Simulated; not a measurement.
# S4NbW2, PBE: a self-consistent calculation at fixed positions

Program: an electronic-structure code (development build), plane waves with its own PAW datasets. The cell is a known structure type with other elements put in, at an estimated volume. It was generated, and needn't be a real material.

## Input

Lengths are in Å, energies in eV and positions fractional. Keys for the starting density, mixing and convergence are left out.

```yaml
crystal:
  lattice:
    - [0.0, 3.31156, 0.0]
    - [6.087909, 0.0, 0.0]
    - [-2.740807, 1.65578, -5.963551]
  atoms:
    - { symbol: S, position: [0.3675, 0.9726, 0.265] }
    - { symbol: S, position: [0.6325, 0.0274, 0.735] }
    - { symbol: Nb, position: [0.0, 0.0, 0.0] }
    - { symbol: S, position: [0.8938, 0.4493, 0.2124] }
    - { symbol: S, position: [0.1062, 0.5507, 0.7876] }
    - { symbol: W, position: [0.2561, 0.6904, 0.4878] }
    - { symbol: W, position: [0.7439, 0.3096, 0.5122] }
kpoints:
  mp_grid: { grid: [6, 3, 3], shift: [0.0, 0.0, 0.5] }
magnetization:
  spin_polarized: false
scf:
  occupations: { method: fermi_dirac }
  lower_state_search: "off"
hamiltonian:
  pseudopotentials: { kind: paw }
  xc: pbe
basis:
  ecutwfc: 420
```

## Result

- Free energy: -28934.1969 eV per cell, -4133.4567 eV per atom (its zero depends on the PAW datasets)
- Energy extrapolated to zero smearing: -28934.1270 eV per cell
- Valence electrons: 65
- k-points at the start of the run: 28
- Spin: not polarised

Electrons near each atom are the smooth valence density's integral over a sphere (radii in Å: S 1.32, Nb 1.40, W 1.40). The spheres may overlap, only waves up to 11 Å⁻¹ are summed, and the values aren't ionic charges.

| Atom | Electrons |
|---|---|
| S 1 | 5.58 |
| S 2 | 5.58 |
| Nb 3 | 11.61 |
| S 4 | 5.60 |
| S 5 | 5.60 |
| W 6 | 12.48 |
| W 7 | 12.48 |

Long-wave Fourier components of the smooth valence density, as its integral over the cell times exp(-iG·r), in electrons:

| h k l | d, Å | Re | Im |
|---|---|---|---|
| 0 0 1 | 5.964 | -11.1 | 0.00 |
| 0 1 0 | 5.532 | 2.46 | 0.00 |
| 0 1 -1 | 5.309 | 15.2 | 0.00 |
| 0 1 1 | 3.408 | 12.3 | 0.00 |
| 0 1 -2 | 3.253 | 4.05 | 0.00 |
| 1 0 0 | 3.191 | 7.27 | 0.00 |
| 1 0 1 | 3.191 | 7.27 | 0.00 |
| 0 2 -1 | 3.040 | 14.0 | 0.00 |
| 0 0 2 | 2.982 | 11.4 | 0.00 |
| 1 1 0 | 2.908 | 14.5 | 0.00 |
| 1 -1 1 | 2.908 | 14.5 | 0.00 |
| 0 2 0 | 2.766 | 4.41 | 0.00 |
| 0 2 -2 | 2.654 | -12.0 | 0.00 |
| 1 1 1 | 2.639 | -12.5 | 0.00 |

This state isn't known to be the ground state.
